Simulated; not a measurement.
# Cd2O2Cl2H2, r2SCAN: a self-consistent calculation at fixed positions

Program: an electronic-structure code (development build), plane waves with its own PAW datasets. The cell is strained, with displaced atoms. It was generated, and needn't be a real material.

## Input

Lengths are in Å, energies in eV and positions fractional. Keys for the starting density, mixing and convergence are left out.

```yaml
crystal:
  lattice:
    - [3.716056, -0.008239, 0.017456]
    - [-1.865163, 3.185309, 0.013552]
    - [0.048731, 0.071819, 10.382309]
  atoms:
    - { symbol: Cd, position: [0.336078, 0.652672, 0.008755] }
    - { symbol: Cd, position: [0.658214, 0.339773, 0.516248] }
    - { symbol: O, position: [0.013293, 0.019716, 0.097815] }
    - { symbol: O, position: [0.999782, 0.003446, 0.600522] }
    - { symbol: Cl, position: [0.332507, 0.651567, 0.344054] }
    - { symbol: Cl, position: [0.64878, 0.329091, 0.848289] }
    - { symbol: H, position: [0.020364, 0.018301, 0.190215] }
    - { symbol: H, position: [0.949337, 0.979147, 0.687995] }
kpoints:
  mp_grid: { grid: [6, 6, 2], shift: [0.5, 0.0, 0.0] }
magnetization:
  spin_polarized: false
scf:
  occupations: { method: fermi_dirac }
  lower_state_search: "off"
hamiltonian:
  pseudopotentials: { kind: paw }
  xc: r2scan
basis:
  ecutwfc: 500
```

## Result

- Free energy: -19877.3120 eV per cell, -2484.6640 eV per atom (its zero depends on the PAW datasets)
- Energy extrapolated to zero smearing: -19877.3120 eV per cell
- Valence electrons: 68
- k-points at the start of the run: 36
- Spin: not polarised

Electrons near each atom are the smooth valence density's integral over a sphere (radii in Å: Cd 1.40, O 0.95, Cl 1.28, H 0.66). The spheres may overlap, only waves up to 11 Å⁻¹ are summed, and the values aren't ionic charges.

| Atom | Electrons |
|---|---|
| Cd 1 | 18.57 |
| Cd 2 | 18.53 |
| O 3 | 5.84 |
| O 4 | 5.88 |
| Cl 5 | 6.22 |
| Cl 6 | 6.24 |
| H 7 | 1.07 |
| H 8 | 1.18 |

Long-wave Fourier components of the smooth valence density, as its integral over the cell times exp(-iG·r), in electrons:

| h k l | d, Å | Re | Im |
|---|---|---|---|
| 0 0 1 | 10.381 | 0.27 | 0.85 |
| 0 0 2 | 5.191 | 32.2 | -6.39 |
| 0 0 3 | 3.460 | 0.82 | 2.26 |
| 1 -1 0 | 3.215 | -4.31 | 0.46 |
| 1 0 0 | 3.202 | -8.58 | -0.80 |
| 0 1 0 | 3.181 | -9.08 | -1.29 |
| 1 0 1 | 3.073 | -7.05 | -20.6 |
| 1 -1 1 | 3.072 | 7.44 | 20.8 |
| 1 -1 -1 | 3.070 | -7.20 | 21.2 |
| 0 1 1 | 3.053 | 6.03 | 18.7 |
| 1 0 -1 | 3.047 | 7.30 | -19.4 |
| 0 1 -1 | 3.030 | -6.73 | 18.5 |
| 1 0 2 | 2.744 | -9.16 | -10.1 |
| 1 -1 2 | 2.735 | -7.98 | -9.36 |

This state isn't known to be the ground state.
